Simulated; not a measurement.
# AgSbLi2, PBE: a self-consistent calculation at fixed positions

Program: an electronic-structure code (development build), plane waves with its own PAW datasets. The cell is strained, with displaced atoms. It was generated, and needn't be a real material.

## Input

Lengths are in Å, energies in eV and positions fractional. Keys for the starting density, mixing and convergence are left out.

```yaml
crystal:
  lattice:
    - [-0.015344, 3.19834, 3.253437]
    - [3.258447, -0.060587, 3.298681]
    - [3.283199, 3.268336, -0.08534]
  atoms:
    - { symbol: Ag, position: [0.751685, 0.727908, 0.753206] }
    - { symbol: Sb, position: [0.995181, 0.996048, 0.007937] }
    - { symbol: Li, position: [0.253702, 0.248283, 0.261882] }
    - { symbol: Li, position: [0.500169, 0.496485, 0.510341] }
kpoints:
  mp_grid: { grid: [5, 5, 5], shift: [0.0, 0.0, 0.5] }
magnetization:
  spin_polarized: false
scf:
  occupations: { method: fermi_dirac }
  lower_state_search: "off"
hamiltonian:
  pseudopotentials: { kind: paw }
  xc: pbe
basis:
  ecutwfc: 420
```

## Result

- Free energy: -14486.2191 eV per cell, -3621.5548 eV per atom (its zero depends on the PAW datasets)
- Energy extrapolated to zero smearing: -14486.2178 eV per cell
- Valence electrons: 40
- k-points at the start of the run: 63
- Spin: not polarised

Electrons near each atom are the smooth valence density's integral over a sphere (radii in Å: Ag 1.40, Sb 1.40, Li 1.40). The spheres may overlap, only waves up to 11 Å⁻¹ are summed, and the values aren't ionic charges.

| Atom | Electrons |
|---|---|
| Ag 1 | 18.12 |
| Sb 2 | 13.21 |
| Li 3 | 2.71 |
| Li 4 | 2.61 |

Long-wave Fourier components of the smooth valence density, as the integral over the cell of the density times exp(-iG·r), in electrons:

| h k l | d, Å | Re | Im |
|---|---|---|---|
| 0 0 1 | 3.864 | 8.73 | 12.2 |
| 0 1 0 | 3.826 | 6.54 | 12.6 |
| 1 0 0 | 3.756 | 8.54 | 12.7 |
| 1 1 1 | 3.733 | 10.1 | -12.1 |
| 1 1 0 | 3.317 | -3.79 | -1.13 |
| 0 1 1 | 3.278 | -3.78 | -1.81 |
| 1 0 1 | 3.262 | -3.86 | 0.28 |
| 0 1 -1 | 2.373 | 20.4 | 2.43 |
| 1 0 -1 | 2.346 | 20.3 | 0.84 |
| 1 2 1 | 2.318 | 19.7 | 2.49 |
| 1 1 2 | 2.315 | 20.0 | 0.14 |
| 1 -1 0 | 2.309 | 19.8 | -1.54 |
| 2 1 1 | 2.281 | 19.6 | 0.95 |
| 1 1 -1 | 2.024 | 3.21 | 7.37 |

This state isn't known to be the ground state.
